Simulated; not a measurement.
# Ca2MnO3, PBEsol +U with spin-orbit coupling: a self-consistent calculation at fixed positions

Program: an electronic-structure code (development build), plane waves with its own PAW datasets. The cell is a known structure type with other elements put in, at an estimated volume. It was generated, and needn't be a real material.

## Input

Lengths are in Å, energies in eV and positions fractional. Keys for the starting density, mixing and convergence are left out.

```yaml
crystal:
  lattice:
    - [0.0, 0.0, 3.221808]
    - [0.0, -3.735874, 0.0]
    - [6.049664, 1.867937, -1.610904]
  atoms:
    - { symbol: Ca, position: [0.65, 0.15, 0.3] }
    - { symbol: Ca, position: [0.35, 0.85, 0.7] }
    - { symbol: Mn, position: [0.0, 0.5, 0.0], spin: 4.5, spin_axis: [0.0, 0.0, 1.0] }
    - { symbol: O, position: [0.84, 0.34, 0.68] }
    - { symbol: O, position: [0.16, 0.66, 0.32] }
    - { symbol: O, position: [0.0, 0.0, 0.0] }
kpoints:
  mp_grid: { grid: [6, 5, 3], shift: [0.0, 0.0, 0.0] }
magnetization:
  noncollinear: true
  spin_orbit: true
scf:
  occupations: { method: fermi_dirac }
hamiltonian:
  pseudopotentials: { kind: paw_fr }
  xc: pbesol
  hubbard:
    projectors: all-electron-ortho-atomic
    sites: [{ species: Mn, l: d, u_eff: 5.96 }]
basis:
  ecutwfc: 420
```

## Result

- Free energy: -9143.3952 eV per cell, -1523.8992 eV per atom (its zero depends on the PAW datasets)
- Energy extrapolated to zero smearing: -9143.3915 eV per cell
- Valence electrons: 53
- k-points at the start of the run: 46
- Spin: spinor wavefunctions
- Total spin moment of the cell: about (-2.6, -2.5, -0.1) μB

Electrons near each atom are the smooth valence density's integral over a sphere (radii in Å: Ca 1.40, Mn 1.40, O 0.95). The spheres may overlap, only waves up to 11 Å⁻¹ are summed, and the values aren't ionic charges. The spin moments are the program's own, under a smooth weight round each atom that overlaps its neighbours', so an atom can show some of a neighbour's spin and they needn't add up to the total.

| Atom | Electrons | Spin moment (x, y, z), μB |
|---|---|---|
| Ca 1 | 8.69 | 0.00, -0.01, 0.00 |
| Ca 2 | 8.69 | 0.00, -0.01, 0.00 |
| Mn 3 | 15.39 | -2.34, -2.27, -0.04 |
| O 4 | 5.69 | -0.11, -0.12, 0.00 |
| O 5 | 5.69 | -0.11, -0.12, 0.00 |
| O 6 | 5.81 | -0.33, -0.32, -0.01 |

Eigenvalues of the Hubbard occupation matrices (spin and orbital together):

- Mn 3 3d: 0.05 0.05 0.08 0.20 0.29 0.81 0.93 0.99 0.99 0.99

Long-wave Fourier components of the smooth valence density, as its integral over the cell times exp(-iG·r), in electrons:

| h k l | d, Å | Re | Im |
|---|---|---|---|
| 0 0 1 | 6.050 | 9.07 | 0.00 |
| 0 1 0 | 3.570 | -4.13 | 0.00 |
| 0 1 -1 | 3.570 | -4.13 | 0.00 |
| 1 0 0 | 3.113 | 13.2 | 0.00 |
| 1 0 -1 | 3.113 | 13.2 | 0.00 |
| 0 0 2 | 3.025 | -0.12 | 0.00 |
| 0 1 1 | 2.741 | -7.00 | 0.00 |
| 0 1 -2 | 2.741 | -7.00 | 0.00 |
| 1 0 1 | 2.517 | 14.4 | 0.00 |
| 1 0 -2 | 2.517 | 14.4 | 0.00 |
| 1 1 -1 | 2.440 | -22.0 | 0.00 |
| 1 -1 0 | 2.440 | -22.0 | 0.00 |
| 1 1 0 | 2.263 | 0.83 | 0.00 |
| 1 1 -2 | 2.263 | 0.82 | 0.00 |

This state isn't known to be the ground state.
